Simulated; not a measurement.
# Bi4Pb2CdHf9, LDA: a self-consistent calculation at fixed positions

Program: an electronic-structure code (development build), plane waves with its own PAW datasets. The cell is a known structure type with other elements put in, then strained and with its atoms displaced. It was generated, and needn't be a real material.

## Input

Lengths are in Å, energies in eV and positions fractional. Keys for the starting density, mixing and convergence are left out.

```yaml
crystal:
  lattice:
    - [-0.001866, 4.081917, 0.003233]
    - [6.659363, -2.044018, -0.012189]
    - [2.652825, -0.013241, -14.967761]
  atoms:
    - { symbol: Bi, position: [0.726568, 0.495008, 0.874704] }
    - { symbol: Bi, position: [0.24144, 0.50436, 0.127731] }
    - { symbol: Bi, position: [0.353204, 0.682997, 0.564255] }
    - { symbol: Bi, position: [0.673297, 0.316068, 0.436075] }
    - { symbol: Pb, position: [0.052382, 0.08403, 0.6854] }
    - { symbol: Pb, position: [0.958425, 0.903312, 0.316211] }
    - { symbol: Cd, position: [0.008756, 0.002056, 0.996823] }
    - { symbol: Hf, position: [0.637993, 0.274801, 0.035328] }
    - { symbol: Hf, position: [0.358314, 0.714061, 0.965437] }
    - { symbol: Hf, position: [0.077453, 0.220822, 0.849581] }
    - { symbol: Hf, position: [0.889829, 0.761429, 0.154732] }
    - { symbol: Hf, position: [0.002222, 0.011726, 0.497447] }
    - { symbol: Hf, position: [0.707777, 0.405183, 0.616732] }
    - { symbol: Hf, position: [0.316064, 0.595951, 0.381756] }
    - { symbol: Hf, position: [0.396866, 0.827319, 0.724224] }
    - { symbol: Hf, position: [0.603059, 0.185249, 0.273661] }
kpoints:
  mp_grid: { grid: [5, 3, 2], shift: [0.5, 0.0, 0.5] }
magnetization:
  spin_polarized: false
scf:
  occupations: { method: cold, width: 0.0914 }
  lower_state_search: "off"
hamiltonian:
  pseudopotentials: { kind: paw }
  xc: lda
basis:
  ecutwfc: 420
```

## Result

- Free energy: -218949.7612 eV per cell, -13684.3601 eV per atom (its zero depends on the PAW datasets)
- Energy extrapolated to zero smearing: -218949.7604 eV per cell
- Valence electrons: 342
- k-points at the start of the run: 15
- Spin: not polarised

Electrons near each atom are the smooth valence density's integral over a sphere (radii in Å: Bi 1.40, Pb 1.40, Cd 1.40, Hf 1.40). The spheres may overlap, only waves up to 11 Å⁻¹ are summed, and the values aren't ionic charges.

| Atom | Electrons |
|---|---|
| Bi 1 | 13.23 |
| Bi 2 | 13.26 |
| Bi 3 | 13.27 |
| Bi 4 | 13.31 |
| Pb 5 | 12.55 |
| Pb 6 | 12.50 |
| Cd 7 | 19.31 |
| Hf 8 | 23.96 |
| Hf 9 | 23.97 |
| Hf 10 | 24.04 |
| Hf 11 | 24.01 |
| Hf 12 | 23.89 |
| Hf 13 | 23.93 |
| Hf 14 | 23.94 |
| Hf 15 | 23.97 |
| Hf 16 | 23.89 |

Long-wave Fourier components of the smooth valence density, as its integral over the cell times exp(-iG·r), in electrons:

| h k l | d, Å | Re | Im |
|---|---|---|---|
| 0 0 1 | 14.963 | 10.4 | -0.84 |
| 0 0 2 | 7.482 | 29.6 | 1.33 |
| 0 1 0 | 6.554 | 4.48 | -1.87 |
| 0 1 1 | 6.434 | 5.89 | 4.39 |
| 0 1 -1 | 5.649 | -8.05 | -3.60 |
| 0 1 2 | 5.426 | 6.96 | -0.80 |
| 0 0 3 | 4.988 | 29.2 | 2.33 |
| 0 1 -2 | 4.549 | -26.7 | -5.19 |
| 0 1 3 | 4.356 | 23.1 | -0.36 |
| 1 -1 0 | 3.898 | -1.97 | 1.34 |
| 1 0 0 | 3.897 | 4.31 | 3.17 |
| 1 -1 -1 | 3.823 | 22.4 | 0.42 |
| 1 0 1 | 3.818 | 27.0 | 1.16 |
| 0 0 4 | 3.741 | 1.50 | 4.65 |

This state isn't known to be the ground state.
